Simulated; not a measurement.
# Pd4As4S4, r2SCAN: a self-consistent calculation at fixed positions

Program: an electronic-structure code (development build), plane waves with its own PAW datasets. The cell is a known structure type with other elements put in, then strained and with its atoms displaced. It was generated, and needn't be a real material.

## Input

Lengths are in Å, energies in eV and positions fractional. Keys for the starting density, mixing and convergence are left out.

```yaml
crystal:
  lattice:
    - [5.942631, -0.077985, 0.001718]
    - [-0.077985, 5.908503, 0.015096]
    - [0.001718, 0.015096, 6.034312]
  atoms:
    - { symbol: Pd, position: [0.987733, 0.960705, 0.986283] }
    - { symbol: Pd, position: [0.517204, 0.008859, 0.498046] }
    - { symbol: Pd, position: [0.470162, 0.467851, 0.025818] }
    - { symbol: Pd, position: [0.007417, 0.515368, 0.496489] }
    - { symbol: As, position: [0.626293, 0.641019, 0.626469] }
    - { symbol: As, position: [0.8716, 0.402212, 0.113063] }
    - { symbol: As, position: [0.127093, 0.868711, 0.394403] }
    - { symbol: As, position: [0.373119, 0.081921, 0.881732] }
    - { symbol: S, position: [0.395108, 0.425118, 0.413172] }
    - { symbol: S, position: [0.105746, 0.62567, 0.892911] }
    - { symbol: S, position: [0.870052, 0.101022, 0.629211] }
    - { symbol: S, position: [0.610059, 0.89074, 0.158558] }
kpoints:
  mp_grid: { grid: [3, 3, 3], shift: [0.5, 0.0, 0.0] }
magnetization:
  spin_polarized: false
scf:
  occupations: { method: fermi_dirac }
  lower_state_search: "off"
hamiltonian:
  pseudopotentials: { kind: paw }
  xc: r2scan
basis:
  ecutwfc: 500
```

## Result

- Free energy: -51027.3787 eV per cell, -4252.2816 eV per atom (its zero depends on the PAW datasets)
- Energy extrapolated to zero smearing: -51027.2882 eV per cell
- Valence electrons: 156
- k-points at the start of the run: 14
- Spin: not polarised

Electrons near each atom are the smooth valence density's integral over a sphere (radii in Å: Pd 1.40, As 1.40, S 1.32). The spheres may overlap, only waves up to 11 Å⁻¹ are summed, and the values aren't ionic charges.

| Atom | Electrons |
|---|---|
| Pd 1 | 17.58 |
| Pd 2 | 17.72 |
| Pd 3 | 17.40 |
| Pd 4 | 17.55 |
| As 5 | 14.14 |
| As 6 | 14.03 |
| As 7 | 14.11 |
| As 8 | 14.04 |
| S 9 | 5.48 |
| S 10 | 5.56 |
| S 11 | 5.41 |
| S 12 | 5.43 |

Long-wave Fourier components of the smooth valence density, as its integral over the cell times exp(-iG·r), in electrons:

| h k l | d, Å | Re | Im |
|---|---|---|---|
| 0 0 1 | 6.034 | -1.19 | -0.20 |
| 1 0 0 | 5.941 | -0.28 | -0.04 |
| 0 1 0 | 5.907 | 1.08 | 8.56 |
| 1 -1 0 | 4.245 | -3.93 | -19.3 |
| 1 0 1 | 4.235 | 1.05 | -12.6 |
| 1 0 -1 | 4.232 | 1.39 | 8.99 |
| 0 1 1 | 4.232 | -1.91 | -9.86 |
| 0 1 -1 | 4.210 | 0.75 | -22.7 |
| 1 1 0 | 4.135 | -2.88 | -4.29 |
| 1 -1 -1 | 3.477 | 28.7 | -15.0 |
| 1 -1 1 | 3.467 | 27.4 | 4.66 |
| 1 1 1 | 3.417 | 29.7 | -8.41 |
| 1 1 -1 | 3.405 | 24.6 | 11.4 |
| 0 0 2 | 3.017 | 51.1 | -1.30 |

This state isn't known to be the ground state.
